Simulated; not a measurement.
# Ba2Cl6Co2, r2SCAN +U: a self-consistent calculation at fixed positions

Program: an electronic-structure code (development build), plane waves with its own PAW datasets. The cell is a slab in vacuum. It was generated, and needn't be a real material.

## Input

Lengths are in Å, energies in eV and positions fractional. Keys for the starting density, mixing and convergence are left out.

```yaml
crystal:
  lattice:
    - [6.9537, 0.0, 0.0]
    - [-3.459608, 5.983167, 0.0]
    - [0.0, 0.0, 21.41274719]
  atoms:
    - { symbol: Ba, position: [0.311141, 0.641363, 0.54568088] }
    - { symbol: Ba, position: [0.675016, 0.3392, 0.40499385] }
    - { symbol: Cl, position: [0.16296, 0.823787, 0.39728317] }
    - { symbol: Cl, position: [0.350208, 0.188457, 0.53284489] }
    - { symbol: Cl, position: [0.176777, 0.333061, 0.39695981] }
    - { symbol: Cl, position: [0.810579, 0.139506, 0.52830009] }
    - { symbol: Cl, position: [0.662015, 0.824987, 0.41074126] }
    - { symbol: Cl, position: [0.823229, 0.648092, 0.53268167] }
    - { symbol: Co, position: [0.954594, 0.98018, 0.60304019], spin: 3.0 }
    - { symbol: Co, position: [0.035971, 0.037243, 0.4545755], spin: 3.0 }
kpoints:
  mp_grid: { grid: [3, 3, 1], shift: [0.5, 0.0, 0.0] }
magnetization:
  spin_polarized: true
scf:
  occupations: { method: fermi_dirac, width: 0.0151 }
hamiltonian:
  pseudopotentials: { kind: paw }
  xc: r2scan
  hubbard:
    projectors: all-electron-ortho-atomic
    sites: [{ species: Co, l: d, u: 5.92, j: 0.48 }]
efield:
  axis: 3
  dipole_correction: true
  amplitude: 0.118
basis:
  ecutwfc: 500
```

## Result

- Free energy: -28706.7176 eV per cell, -2870.6718 eV per atom (its zero depends on the PAW datasets)
- Energy extrapolated to zero smearing: -28706.7176 eV per cell
- Valence electrons: 96
- k-points at the start of the run: 5
- Spin: collinear
- Total spin moment of the cell: about 6.0 μB

Electrons near each atom are the smooth valence density's integral over a sphere (radii in Å: Ba 1.40, Cl 1.28, Co 1.39). The spheres may overlap, only waves up to 11 Å⁻¹ are summed, and the values aren't ionic charges. The spin moments are the program's own, from other spheres that don't overlap.

| Atom | Electrons | Spin moment, μB |
|---|---|---|
| Ba 1 | 7.22 | 0.02 |
| Ba 2 | 7.24 | 0.02 |
| Cl 3 | 6.25 | 0.03 |
| Cl 4 | 6.24 | 0.04 |
| Cl 5 | 6.32 | 0.03 |
| Cl 6 | 6.28 | 0.04 |
| Cl 7 | 6.25 | 0.03 |
| Cl 8 | 6.25 | 0.04 |
| Co 9 | 16.07 | 1.97 |
| Co 10 | 16.14 | 2.65 |

Long-wave Fourier components of the smooth valence density, as its integral over the cell times exp(-iG·r), in electrons:

| h k l | d, Å | Re | Im |
|---|---|---|---|
| 0 0 1 | 21.413 | -84.2 | -5.21 |
| 0 0 2 | 10.706 | 54.1 | 7.71 |
| 0 0 3 | 7.138 | -18.3 | -6.48 |
| 1 0 0 | 6.020 | 28.2 | 1.47 |
| 1 -1 0 | 6.005 | 30.2 | 2.58 |
| 0 1 0 | 5.983 | 27.3 | -1.90 |
| 1 0 1 | 5.795 | -27.6 | 3.12 |
| 1 0 -1 | 5.795 | -21.2 | -5.46 |
| 1 -1 1 | 5.782 | -28.9 | 2.81 |
| 1 -1 -1 | 5.782 | -23.9 | -7.14 |
| 0 1 1 | 5.762 | -26.7 | 7.24 |
| 0 1 -1 | 5.762 | -21.0 | -2.97 |
| 0 0 4 | 5.353 | -10.1 | 2.75 |
| 1 0 2 | 5.247 | 19.2 | -5.15 |

This state isn't known to be the ground state.
